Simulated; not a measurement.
# CdHgO2, LDA: a self-consistent calculation at fixed positions

Program: an electronic-structure code (development build), plane waves with its own PAW datasets. The cell is strained, with displaced atoms. It was generated, and needn't be a real material.

## Input

Lengths are in Å, energies in eV and positions fractional. Keys for the starting density, mixing and convergence are left out.

```yaml
crystal:
  lattice:
    - [2.912024, 1.685163, 0.011745]
    - [2.917345, -1.694308, -0.01016]
    - [0.125383, -0.037477, -5.598684]
  atoms:
    - { symbol: Cd, position: [0.948901, 0.029529, 0.030157] }
    - { symbol: Hg, position: [0.48733, 0.517255, 0.507659] }
    - { symbol: O, position: [0.372219, 0.319349, 0.201931] }
    - { symbol: O, position: [0.655436, 0.690699, 0.798655] }
kpoints:
  mp_grid: { grid: [6, 6, 3], shift: [0.5, 0.0, 0.0] }
magnetization:
  spin_polarized: false
scf:
  occupations: { method: cold, width: 0.04 }
  lower_state_search: "off"
hamiltonian:
  pseudopotentials: { kind: paw }
  xc: lda
basis:
  ecutwfc: 420
```

## Result

- Free energy: -22748.1037 eV per cell, -5687.0259 eV per atom (its zero depends on the PAW datasets)
- Energy extrapolated to zero smearing: -22748.1037 eV per cell
- Valence electrons: 52
- k-points at the start of the run: 54
- Spin: not polarised

Electrons near each atom are the smooth valence density's integral over a sphere (radii in Å: Cd 1.40, Hg 1.40, O 0.95). The spheres may overlap, only waves up to 11 Å⁻¹ are summed, and the values aren't ionic charges.

| Atom | Electrons |
|---|---|
| Cd 1 | 19.04 |
| Hg 2 | 18.94 |
| O 3 | 5.72 |
| O 4 | 5.63 |

Long-wave Fourier components of the smooth valence density, as its integral over the cell times exp(-iG·r), in electrons:

| h k l | d, Å | Re | Im |
|---|---|---|---|
| 0 0 1 | 5.598 | 3.43 | -2.45 |
| 0 1 0 | 2.927 | -2.52 | -1.02 |
| 1 0 0 | 2.920 | -5.03 | 3.66 |
| 1 1 0 | 2.914 | 21.1 | 1.91 |
| 0 0 2 | 2.799 | 16.6 | -5.83 |
| 0 1 1 | 2.618 | 14.2 | -5.91 |
| 1 1 1 | 2.608 | 6.80 | -0.51 |
| 1 0 -1 | 2.589 | 25.7 | 6.89 |
| 1 0 1 | 2.588 | 15.4 | 2.58 |
| 0 1 -1 | 2.570 | 28.7 | -0.79 |
| 1 1 -1 | 2.562 | -6.99 | 4.52 |
| 0 1 2 | 2.046 | -1.18 | -3.40 |
| 1 1 2 | 2.041 | 22.9 | -4.01 |
| 1 0 -2 | 2.021 | 5.20 | 4.27 |

This state isn't known to be the ground state.
